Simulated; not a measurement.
# Na2Cl6Mn2, RPBE: a self-consistent calculation at fixed positions

Program: an electronic-structure code (development build), plane waves with its own PAW datasets. The cell is a crystal's, with a point defect. It was generated, and needn't be a real material.

## Input

Lengths are in Å, energies in eV and positions fractional. Keys for the starting density, mixing and convergence are left out.

```yaml
crystal:
  lattice:
    - [6.691935, 0.093652, 0.127797]
    - [-3.264862, 5.7624, -0.019958]
    - [-3.198542, 1.937381, 6.317082]
  atoms:
    - { symbol: Na, position: [0.12524, 0.843002, 0.425036] }
    - { symbol: Cl, position: [0.82474, 0.104122, 0.542521] }
    - { symbol: Mn, position: [0.336117, 0.697845, 0.992674] }
    - { symbol: Mn, position: [0.66285, 0.350786, 0.975526] }
    - { symbol: Cl, position: [0.421194, 0.923823, 0.245206] }
    - { symbol: Na, position: [0.044537, 0.285605, 0.237502] }
    - { symbol: Cl, position: [0.737472, 0.558979, 0.233646] }
    - { symbol: Cl, position: [0.616269, 0.057975, 0.761666] }
    - { symbol: Cl, position: [0.921386, 0.725404, 0.777173] }
    - { symbol: Cl, position: [0.230353, 0.411988, 0.75191] }
kpoints:
  mp_grid: { grid: [3, 3, 3], shift: [0.5, 0.0, 0.0] }
magnetization:
  spin_polarized: false
scf:
  occupations: { method: fermi_dirac, width: 0.0295 }
  lower_state_search: "off"
hamiltonian:
  pseudopotentials: { kind: paw }
  xc: rpbe
basis:
  ecutwfc: 420
```

## Result

- Free energy: -17284.1292 eV per cell, -1728.4129 eV per atom (its zero depends on the PAW datasets)
- Energy extrapolated to zero smearing: -17284.0714 eV per cell
- Valence electrons: 90
- k-points at the start of the run: 14
- Spin: not polarised

Electrons near each atom are the smooth valence density's integral over a sphere (radii in Å: Na 1.40, Cl 1.28, Mn 1.40). The spheres may overlap, only waves up to 11 Å⁻¹ are summed, and the values aren't ionic charges.

| Atom | Electrons |
|---|---|
| Na 1 | 8.25 |
| Cl 2 | 6.23 |
| Mn 3 | 13.82 |
| Mn 4 | 13.86 |
| Cl 5 | 6.19 |
| Na 6 | 8.28 |
| Cl 7 | 6.18 |
| Cl 8 | 6.15 |
| Cl 9 | 6.17 |
| Cl 10 | 6.13 |

Long-wave Fourier components of the smooth valence density, as its integral over the cell times exp(-iG·r), in electrons:

| h k l | d, Å | Re | Im |
|---|---|---|---|
| 0 0 1 | 6.362 | 16.9 | -1.40 |
| 1 0 0 | 5.671 | -1.92 | 1.29 |
| 0 1 0 | 5.534 | -5.62 | 2.64 |
| 1 -1 -1 | 5.448 | -7.84 | -2.36 |
| 0 1 1 | 4.993 | -18.4 | -0.77 |
| 1 -1 0 | 4.966 | -19.5 | 0.26 |
| 1 0 -1 | 4.909 | -14.5 | 4.77 |
| 1 0 1 | 3.777 | -22.0 | -3.15 |
| 0 1 -1 | 3.661 | -18.2 | 0.00 |
| 1 -1 -2 | 3.621 | -21.4 | -3.34 |
| 1 1 0 | 3.391 | 18.6 | -3.56 |
| 2 -1 -1 | 3.343 | 16.1 | 2.44 |
| 1 -2 -1 | 3.311 | 23.5 | -0.09 |
| 1 -1 1 | 3.214 | -9.95 | 0.97 |

This state isn't known to be the ground state.
